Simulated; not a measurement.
# Y2Br6, r2SCAN: a self-consistent calculation at fixed positions

Program: an electronic-structure code (development build), plane waves with its own PAW datasets. The cell is a known structure type with other elements put in, at an estimated volume. It was generated, and needn't be a real material.

## Input

Lengths are in Å, energies in eV and positions fractional. Keys for the starting density, mixing and convergence are left out.

```yaml
crystal:
  lattice:
    - [6.811042, 0.0, 0.0]
    - [-3.405521, 5.898538, 0.0]
    - [0.0, -3.932355, 6.333121]
  atoms:
    - { symbol: "Y", position: [0.3333, 0.6666, 0.9999] }
    - { symbol: "Y", position: [0.6667, 0.3334, 0.0001] }
    - { symbol: Br, position: [0.7334, 0.1572, 0.2373] }
    - { symbol: Br, position: [0.0801, 0.8135, 0.2373] }
    - { symbol: Br, position: [0.4238, 0.5039, 0.2373] }
    - { symbol: Br, position: [0.2666, 0.8428, 0.7627] }
    - { symbol: Br, position: [0.9199, 0.1865, 0.7627] }
    - { symbol: Br, position: [0.5762, 0.4961, 0.7627] }
kpoints:
  mp_grid: { grid: [3, 4, 3], shift: [0.0, 0.5, 0.0] }
magnetization:
  spin_polarized: false
scf:
  occupations: { method: fermi_dirac }
  lower_state_search: "off"
hamiltonian:
  pseudopotentials: { kind: paw }
  xc: r2scan
basis:
  ecutwfc: 500
```

## Result

- Free energy: -24493.2918 eV per cell, -3061.6615 eV per atom (its zero depends on the PAW datasets)
- Energy extrapolated to zero smearing: -24493.2918 eV per cell
- Valence electrons: 64
- k-points at the start of the run: 18
- Spin: not polarised

Electrons near each atom are the smooth valence density's integral over a sphere (radii in Å: Y 1.40, Br 1.40). The spheres may overlap, only waves up to 11 Å⁻¹ are summed, and the values aren't ionic charges.

| Atom | Electrons |
|---|---|
| Y 1 | 8.93 |
| Y 2 | 8.93 |
| Br 3 | 6.20 |
| Br 4 | 6.20 |
| Br 5 | 6.20 |
| Br 6 | 6.20 |
| Br 7 | 6.20 |
| Br 8 | 6.20 |

Long-wave Fourier components of the smooth valence density, as its integral over the cell times exp(-iG·r), in electrons:

| h k l | d, Å | Re | Im |
|---|---|---|---|
| 0 0 1 | 6.333 | 20.4 | 0.00 |
| 0 1 -1 | 5.633 | -9.60 | 0.00 |
| 1 0 0 | 5.633 | -9.60 | 0.00 |
| 1 -1 0 | 5.633 | -9.60 | 0.00 |
| 0 1 0 | 5.011 | -8.47 | 0.00 |
| 1 0 -1 | 5.011 | -8.47 | 0.00 |
| 1 -1 1 | 5.011 | -8.47 | 0.00 |
| 1 0 1 | 3.700 | -6.02 | 0.00 |
| 1 -1 -1 | 3.700 | -6.02 | 0.00 |
| 0 1 -2 | 3.700 | -6.02 | 0.00 |
| 1 1 -1 | 3.405 | 1.26 | 0.00 |
| 1 -2 1 | 3.405 | 1.26 | 0.00 |
| 2 -1 0 | 3.405 | 1.26 | 0.00 |
| 0 1 1 | 3.194 | -4.87 | 0.00 |

This state isn't known to be the ground state.
